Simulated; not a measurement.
# S6Ag6B2, LDA: a self-consistent calculation at fixed positions

Program: an electronic-structure code (development build), plane waves with its own PAW datasets. The cell is a known structure type with other elements put in, then strained and with its atoms displaced. It was generated, and needn't be a real material.

## Input

Lengths are in Å, energies in eV and positions fractional. Keys for the starting density, mixing and convergence are left out.

```yaml
crystal:
  lattice:
    - [4.873837, -0.030442, -0.046226]
    - [-0.054236, 8.947718, -0.008604]
    - [-0.903248, -0.000584, 6.018622]
  atoms:
    - { symbol: S, position: [0.683598, 0.247128, 0.432527] }
    - { symbol: S, position: [0.319722, 0.741207, 0.560248] }
    - { symbol: Ag, position: [0.736405, 0.555977, 0.330624] }
    - { symbol: Ag, position: [0.274905, 0.054668, 0.665657] }
    - { symbol: Ag, position: [0.276171, 0.454245, 0.658649] }
    - { symbol: Ag, position: [0.743523, 0.943444, 0.329484] }
    - { symbol: B, position: [0.396186, 0.244962, 0.251277] }
    - { symbol: B, position: [0.61444, 0.745069, 0.753911] }
    - { symbol: S, position: [0.259983, 0.08526, 0.166267] }
    - { symbol: S, position: [0.744961, 0.59219, 0.83314] }
    - { symbol: S, position: [0.755259, 0.919353, 0.829645] }
    - { symbol: S, position: [0.252915, 0.409411, 0.170773] }
    - { symbol: Ag, position: [0.81506, 0.246792, 0.972662] }
    - { symbol: Ag, position: [0.188422, 0.750829, 0.025282] }
kpoints:
  mp_grid: { grid: [4, 2, 3], shift: [0.5, 0.0, 0.0] }
magnetization:
  spin_polarized: false
scf:
  occupations: { method: fermi_dirac }
  lower_state_search: "off"
hamiltonian:
  pseudopotentials: { kind: paw }
  xc: lda
basis:
  ecutwfc: 420
```

## Result

- Free energy: -50259.9112 eV per cell, -3589.9937 eV per atom (its zero depends on the PAW datasets)
- Energy extrapolated to zero smearing: -50259.8508 eV per cell
- Valence electrons: 156
- k-points at the start of the run: 12
- Spin: not polarised

Electrons near each atom are the smooth valence density's integral over a sphere (radii in Å: S 1.32, Ag 1.40, B 1.15). The spheres may overlap, only waves up to 11 Å⁻¹ are summed, and the values aren't ionic charges.

| Atom | Electrons |
|---|---|
| S 1 | 5.59 |
| S 2 | 5.52 |
| Ag 3 | 17.82 |
| Ag 4 | 17.82 |
| Ag 5 | 17.86 |
| Ag 6 | 17.82 |
| B 7 | 4.25 |
| B 8 | 4.15 |
| S 9 | 5.65 |
| S 10 | 5.74 |
| S 11 | 5.50 |
| S 12 | 5.57 |
| Ag 13 | 17.85 |
| Ag 14 | 17.85 |

Long-wave Fourier components of the smooth valence density, as its integral over the cell times exp(-iG·r), in electrons:

| h k l | d, Å | Re | Im |
|---|---|---|---|
| 0 1 0 | 8.947 | 0.23 | 1.20 |
| 0 0 1 | 6.010 | -0.07 | -0.85 |
| 0 1 -1 | 4.994 | -6.02 | -0.19 |
| 0 1 1 | 4.984 | 9.08 | -0.12 |
| 1 0 0 | 4.813 | -2.09 | 0.36 |
| 0 2 0 | 4.474 | 12.9 | -2.81 |
| 1 -1 0 | 4.261 | -3.61 | 0.03 |
| 1 1 0 | 4.217 | 5.77 | 1.46 |
| 1 0 -1 | 4.084 | -16.1 | 2.90 |
| 1 -1 -1 | 3.728 | -22.2 | 1.11 |
| 1 1 -1 | 3.703 | 21.6 | -2.42 |
| 0 2 -1 | 3.592 | -42.9 | -0.42 |
| 0 2 1 | 3.585 | -39.1 | 0.85 |
| 1 0 1 | 3.497 | 48.5 | -0.87 |

This state isn't known to be the ground state.
